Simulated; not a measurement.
# O3Ge7Be2, r2SCAN: a self-consistent calculation at fixed positions

Program: an electronic-structure code (development build), plane waves with its own PAW datasets. The cell is a crystal's, with a point defect. It was generated, and needn't be a real material.

## Input

Lengths are in Å, energies in eV and positions fractional. Keys for the starting density, mixing and convergence are left out.

```yaml
crystal:
  lattice:
    - [3.775365, -0.002892, -0.000245]
    - [1.896353, -11.341484, -0.013297]
    - [0.000245, -0.004383, -3.782837]
  atoms:
    - { symbol: O, position: [0.989532, 0.003013, 0.999844] }
    - { symbol: Ge, position: [0.306067, 0.36921, 0.504935] }
    - { symbol: O, position: [0.684787, 0.6354, 0.500787] }
    - { symbol: Ge, position: [0.501645, 0.00295, 0.508183] }
    - { symbol: Ge, position: [0.221109, 0.557581, 0.988884] }
    - { symbol: Ge, position: [0.770828, 0.442103, 0.010323] }
    - { symbol: Ge, position: [0.408186, 0.175122, 0.013723] }
    - { symbol: Ge, position: [0.595891, 0.824375, 0.996836] }
    - { symbol: O, position: [0.083919, 0.82752, 0.500844] }
    - { symbol: Ge, position: [0.907791, 0.174891, 0.493356] }
    - { symbol: Be, position: [0.141713, 0.742432, 0.987384] }
    - { symbol: Be, position: [0.88241, 0.257054, 0.000581] }
kpoints:
  mp_grid: { grid: [5, 2, 5], shift: [0.0, 0.0, 0.0] }
magnetization:
  spin_polarized: false
scf:
  occupations: { method: cold, width: 0.05 }
  lower_state_search: "off"
hamiltonian:
  pseudopotentials: { kind: paw }
  xc: r2scan
total_charge: -1
basis:
  ecutwfc: 500
```

## Result

- Free energy: -31986.6953 eV per cell, -2665.5579 eV per atom (its zero depends on the PAW datasets)
- Energy extrapolated to zero smearing: -31986.6950 eV per cell
- Valence electrons: 121
- k-points at the start of the run: 26
- Spin: not polarised

Electrons near each atom are the smooth valence density's integral over a sphere (radii in Å: O 0.95, Ge 1.40, Be 1.31). The spheres may overlap, only waves up to 11 Å⁻¹ are summed, and the values aren't ionic charges.

| Atom | Electrons |
|---|---|
| O 1 | 5.47 |
| Ge 2 | 12.91 |
| O 3 | 5.39 |
| Ge 4 | 12.72 |
| Ge 5 | 13.16 |
| Ge 6 | 13.38 |
| Ge 7 | 13.34 |
| Ge 8 | 12.75 |
| O 9 | 5.46 |
| Ge 10 | 13.36 |
| Be 11 | 2.28 |
| Be 12 | 3.04 |

Long-wave Fourier components of the smooth valence density, as its integral over the cell times exp(-iG·r), in electrons:

| h k l | d, Å | Re | Im |
|---|---|---|---|
| 0 1 0 | 11.340 | 1.96 | -12.7 |
| 0 2 0 | 5.670 | 6.90 | 0.56 |
| 0 0 1 | 3.783 | 7.65 | -0.11 |
| 0 3 0 | 3.780 | -18.2 | -3.72 |
| 1 1 0 | 3.725 | -12.1 | 2.99 |
| 1 0 0 | 3.723 | -11.2 | -1.35 |
| 0 1 1 | 3.591 | -14.4 | 8.72 |
| 0 1 -1 | 3.586 | -10.9 | 9.20 |
| 1 2 0 | 3.380 | -3.12 | -6.56 |
| 1 -1 0 | 3.376 | -1.61 | 8.00 |
| 0 2 1 | 3.150 | 5.74 | 0.24 |
| 0 2 -1 | 3.143 | 6.89 | -1.95 |
| 1 3 0 | 2.904 | 2.29 | -3.47 |
| 1 -2 0 | 2.900 | 1.43 | 3.30 |

This state isn't known to be the ground state.
